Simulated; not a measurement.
# Re2PrSn2, r2SCAN: a self-consistent calculation at fixed positions

Program: an electronic-structure code (development build), plane waves with its own PAW datasets. The cell is a known structure type with other elements put in, then strained and with its atoms displaced. It was generated, and needn't be a real material.

## Input

Lengths are in Å, energies in eV and positions fractional. Keys for the starting density, mixing and convergence are left out.

```yaml
crystal:
  lattice:
    - [-0.013208, 4.61066, 0.086474]
    - [4.565165, -0.013208, 0.083958]
    - [2.16676, 2.186234, -5.931052]
  atoms:
    - { symbol: Re, position: [0.365979, 0.34826, 0.307113] }
    - { symbol: Re, position: [0.617634, 0.57452, 0.770062] }
    - { symbol: Pr, position: [0.983838, 0.993455, 0.956552] }
    - { symbol: Sn, position: [0.69323, 0.183575, 0.523895] }
    - { symbol: Sn, position: [0.23198, 0.68901, 0.489655] }
kpoints:
  mp_grid: { grid: [4, 4, 3], shift: [0.0, 0.0, 0.5] }
magnetization:
  spin_polarized: false
scf:
  occupations: { method: fermi_dirac }
  lower_state_search: standard
hamiltonian:
  pseudopotentials: { kind: paw }
  xc: r2scan
basis:
  ecutwfc: 500
```

## Result

- Free energy: -40780.7056 eV per cell, -8156.1411 eV per atom (its zero depends on the PAW datasets)
- Energy extrapolated to zero smearing: -40780.4789 eV per cell
- Valence electrons: 71
- k-points at the start of the run: 26
- Spin: not polarised

Electrons near each atom are the smooth valence density's integral over a sphere (radii in Å: Re 1.40, Pr 1.40, Sn 1.40). The spheres may overlap, only waves up to 11 Å⁻¹ are summed, and the values aren't ionic charges.

| Atom | Electrons |
|---|---|
| Re 1 | 13.92 |
| Re 2 | 13.50 |
| Pr 3 | 10.25 |
| Sn 4 | 12.63 |
| Sn 5 | 12.73 |

Long-wave Fourier components of the smooth valence density, as its integral over the cell times exp(-iG·r), in electrons:

| h k l | d, Å | Re | Im |
|---|---|---|---|
| 0 0 1 | 6.010 | -16.9 | 4.51 |
| 1 0 0 | 4.358 | -9.99 | -0.55 |
| 0 1 0 | 4.319 | -7.88 | -3.63 |
| 1 0 1 | 4.250 | -5.72 | 5.78 |
| 0 1 1 | 4.215 | -2.92 | 3.27 |
| 1 -1 0 | 3.253 | 6.51 | -0.15 |
| 1 1 1 | 3.231 | 8.59 | -6.49 |
| 1 0 -1 | 3.082 | 22.2 | 3.87 |
| 0 1 -1 | 3.067 | 14.8 | 3.53 |
| 0 0 2 | 3.005 | 6.43 | 9.21 |
| 1 0 2 | 2.969 | 18.4 | -2.39 |
| 0 1 2 | 2.957 | 15.6 | -1.51 |
| 1 1 0 | 2.910 | 19.0 | 10.5 |
| 1 -1 -1 | 2.861 | 17.1 | -3.10 |

This state isn't known to be the ground state.
